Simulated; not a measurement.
# I2O4Sr2Tl2, a composed functional: a self-consistent calculation at fixed positions

Program: an electronic-structure code (development build), plane waves with its own PAW datasets. The cell is a known structure type with other elements put in, at an estimated volume. It was generated, and needn't be a real material.

## Input

Lengths are in Å, energies in eV and positions fractional. Keys for the starting density, mixing and convergence are left out.

```yaml
crystal:
  lattice:
    - [5.809671, 0.0, 0.0]
    - [2.904836, -6.695027, 0.0]
    - [0.0, 0.0, -5.675122]
  atoms:
    - { symbol: I, position: [0.7445, 0.511, 0.75] }
    - { symbol: I, position: [0.2555, 0.489, 0.25] }
    - { symbol: O, position: [0.247, 0.0, 0.0] }
    - { symbol: O, position: [0.753, 0.0, 0.5] }
    - { symbol: O, position: [0.753, 0.0, 0.0] }
    - { symbol: O, position: [0.247, 0.0, 0.5] }
    - { symbol: Sr, position: [0.405, 0.19, 0.75] }
    - { symbol: Sr, position: [0.595, 0.81, 0.25] }
    - { symbol: Tl, position: [0.0739, 0.8522, 0.75] }
    - { symbol: Tl, position: [0.9261, 0.1478, 0.25] }
kpoints:
  mp_grid: { grid: [4, 3, 3], shift: [0.0, 0.5, 0.5] }
magnetization:
  spin_polarized: false
scf:
  occupations: { method: fermi_dirac, width: 0.0105 }
  lower_state_search: "off"
hamiltonian:
  pseudopotentials: { kind: paw }
  xc: { exchange: slater, correlation: pbe }
basis:
  ecutwfc: 420
```

## Result

- Free energy: -45687.6908 eV per cell, -4568.7691 eV per atom (its zero depends on the PAW datasets)
- Energy extrapolated to zero smearing: -45687.6908 eV per cell
- Valence electrons: 104
- k-points at the start of the run: 14
- Spin: not polarised

Electrons near each atom are the smooth valence density's integral over a sphere (radii in Å: I 1.40, O 0.95, Sr 1.40, Tl 1.40). The spheres may overlap, only waves up to 11 Å⁻¹ are summed, and the values aren't ionic charges.

| Atom | Electrons |
|---|---|
| I 1 | 15.03 |
| I 2 | 15.03 |
| O 3 | 5.53 |
| O 4 | 5.53 |
| O 5 | 5.53 |
| O 6 | 5.53 |
| Sr 7 | 8.17 |
| Sr 8 | 8.17 |
| Tl 9 | 11.22 |
| Tl 10 | 11.22 |

Long-wave Fourier components of the smooth valence density, as its integral over the cell times exp(-iG·r), in electrons:

| h k l | d, Å | Re | Im |
|---|---|---|---|
| 0 1 0 | 6.695 | 12.4 | 0.00 |
| 1 0 0 | 5.330 | 5.42 | 0.00 |
| 1 1 0 | 5.330 | 5.42 | 0.00 |
| 0 1 1 | 4.329 | -4.29 | 0.00 |
| 0 1 -1 | 4.329 | 4.29 | 0.00 |
| 1 0 1 | 3.885 | -9.96 | 0.00 |
| 1 0 -1 | 3.885 | 9.96 | 0.00 |
| 1 1 1 | 3.885 | 9.96 | 0.00 |
| 1 1 -1 | 3.885 | -9.96 | 0.00 |
| 1 2 0 | 3.539 | 7.92 | 0.00 |
| 1 -1 0 | 3.539 | 7.92 | 0.00 |
| 0 2 0 | 3.348 | 28.9 | 0.00 |
| 1 2 1 | 3.003 | -42.7 | 0.00 |
| 1 2 -1 | 3.003 | 42.7 | 0.00 |

This state isn't known to be the ground state.
